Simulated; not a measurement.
# Zr2Au, a composed functional: a self-consistent calculation at fixed positions

Program: an electronic-structure code (development build), plane waves with its own PAW datasets. The cell matches entry 1510330 of the Crystallography Open Database, at 0.980 times its volume per atom.

## Input

Lengths are in Å, energies in eV and positions fractional. Keys for the starting density, mixing and convergence are left out.

```yaml
crystal:
  lattice:
    - [-1.62513384, 1.62513384, 5.71180903]
    - [1.62513384, -1.62513384, 5.71180903]
    - [1.62513384, 1.62513384, -5.71180903]
  atoms:
    - { symbol: Zr, position: [0.34, 0.34, 0.0] }
    - { symbol: Zr, position: [0.66, 0.66, 0.0] }
    - { symbol: Au, position: [0.0, 0.0, 0.0] }
kpoints:
  mp_grid: { grid: [6, 6, 8], shift: [0.5, 0.5, 0.5] }
magnetization:
  spin_polarized: false
scf:
  occupations: { method: cold, width: 0.0249 }
  lower_state_search: "off"
hamiltonian:
  pseudopotentials: { kind: paw }
  xc: { exchange: { rpw86: 0.52, pbe: 0.48 }, correlation: vwn5 }
basis:
  ecutwfc: 420
```

## Result

- Free energy: -21783.9804 eV per cell, -7261.3268 eV per atom (its zero depends on the PAW datasets)
- Energy extrapolated to zero smearing: -21783.9805 eV per cell
- Valence electrons: 43
- k-points at the start of the run: 84
- Spin: not polarised

Electrons near each atom are the smooth valence density's integral over a sphere (radii in Å: Zr 1.40, Au 1.40). The spheres may overlap, only waves up to 11 Å⁻¹ are summed, and the values aren't ionic charges.

| Atom | Electrons |
|---|---|
| Zr 1 | 10.12 |
| Zr 2 | 10.12 |
| Au 3 | 18.08 |

Long-wave Fourier components of the smooth valence density, as its integral over the cell times exp(-iG·r), in electrons:

| h k l | d, Å | Re | Im |
|---|---|---|---|
| 1 1 -1 | 5.712 | 8.18 | 0.00 |
| 1 0 -1 | 3.126 | 5.54 | 0.00 |
| 0 1 0 | 3.126 | 5.54 | 0.00 |
| 0 1 -1 | 3.126 | 5.54 | 0.00 |
| 1 0 0 | 3.126 | 5.54 | 0.00 |
| 2 2 -2 | 2.856 | 4.21 | 0.00 |
| 2 1 -2 | 2.472 | 18.6 | 0.00 |
| 1 2 -2 | 2.472 | 18.6 | 0.00 |
| 2 1 -1 | 2.472 | 18.6 | 0.00 |
| 1 2 -1 | 2.472 | 18.6 | 0.00 |
| 0 0 1 | 2.298 | 16.9 | 0.00 |
| 1 -1 0 | 2.298 | 16.9 | 0.00 |
| 2 0 -1 | 2.132 | 4.80 | 0.00 |
| 1 1 -2 | 2.132 | 4.80 | 0.00 |

This state isn't known to be the ground state.
